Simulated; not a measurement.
# TbBi3, r2SCAN: a self-consistent calculation at fixed positions

Program: an electronic-structure code (development build), plane waves with its own PAW datasets. The system is an isolated atom, molecule or cluster in a periodic box.

## Input

Lengths are in Å, energies in eV and positions fractional. Keys for the starting density, mixing and convergence are left out.

```yaml
crystal:
  lattice:
    - [12.68022, 0.0, 0.0]
    - [0.0, 14.547292, 0.0]
    - [0.0, 0.0, 14.331523]
  atoms:
    - { symbol: Tb, position: [0.411886055, 0.467483726, 0.490701547] }
    - { symbol: Bi, position: [0.463824857, 0.640977453, 0.364427841] }
    - { symbol: Bi, position: [0.588113945, 0.359022547, 0.386125412] }
    - { symbol: Bi, position: [0.575543901, 0.536323436, 0.635572159] }
kpoints:
  mp_grid: { grid: [1, 1, 1], shift: [0.0, 0.0, 0.0] }
magnetization:
  spin_polarized: false
scf:
  occupations: { method: fermi_dirac }
  lower_state_search: standard
hamiltonian:
  pseudopotentials: { kind: paw }
  xc: r2scan
basis:
  ecutwfc: 500
```

## Result

- Free energy: -47178.3857 eV per cell, -11794.5964 eV per atom (its zero depends on the PAW datasets)
- Energy extrapolated to zero smearing: -47178.2628 eV per cell
- Valence electrons: 64
- k-points at the start of the run: 1
- Spin: not polarised

Electrons near each atom are the smooth valence density's integral over a sphere (radii in Å: Tb 1.40, Bi 1.40). The spheres may overlap, only waves up to 11 Å⁻¹ are summed, and the values aren't ionic charges.

| Atom | Electrons |
|---|---|
| Tb 1 | 16.74 |
| Bi 2 | 12.70 |
| Bi 3 | 12.71 |
| Bi 4 | 12.71 |

Long-wave Fourier components of the smooth valence density, as its integral over the cell times exp(-iG·r), in electrons:

| h k l | d, Å | Re | Im |
|---|---|---|---|
| 0 1 0 | 14.547 | -50.5 | -0.30 |
| 0 0 1 | 14.332 | -48.4 | -10.7 |
| 1 0 0 | 12.680 | -54.7 | 1.71 |
| 0 1 1 | 10.209 | 37.5 | 5.77 |
| 0 1 -1 | 10.209 | 40.6 | -0.88 |
| 1 1 0 | 9.559 | 47.9 | -1.14 |
| 1 -1 0 | 9.559 | 38.2 | 1.12 |
| 1 0 1 | 9.497 | 38.3 | 10.9 |
| 1 0 -1 | 9.497 | 44.1 | -8.24 |
| 1 1 1 | 7.952 | -32.2 | -13.1 |
| 1 1 -1 | 7.952 | -40.1 | 5.72 |
| 1 -1 1 | 7.952 | -26.9 | 1.76 |
| 1 -1 -1 | 7.952 | -33.3 | -4.57 |
| 0 2 0 | 7.274 | 22.2 | 0.78 |

This state isn't known to be the ground state.
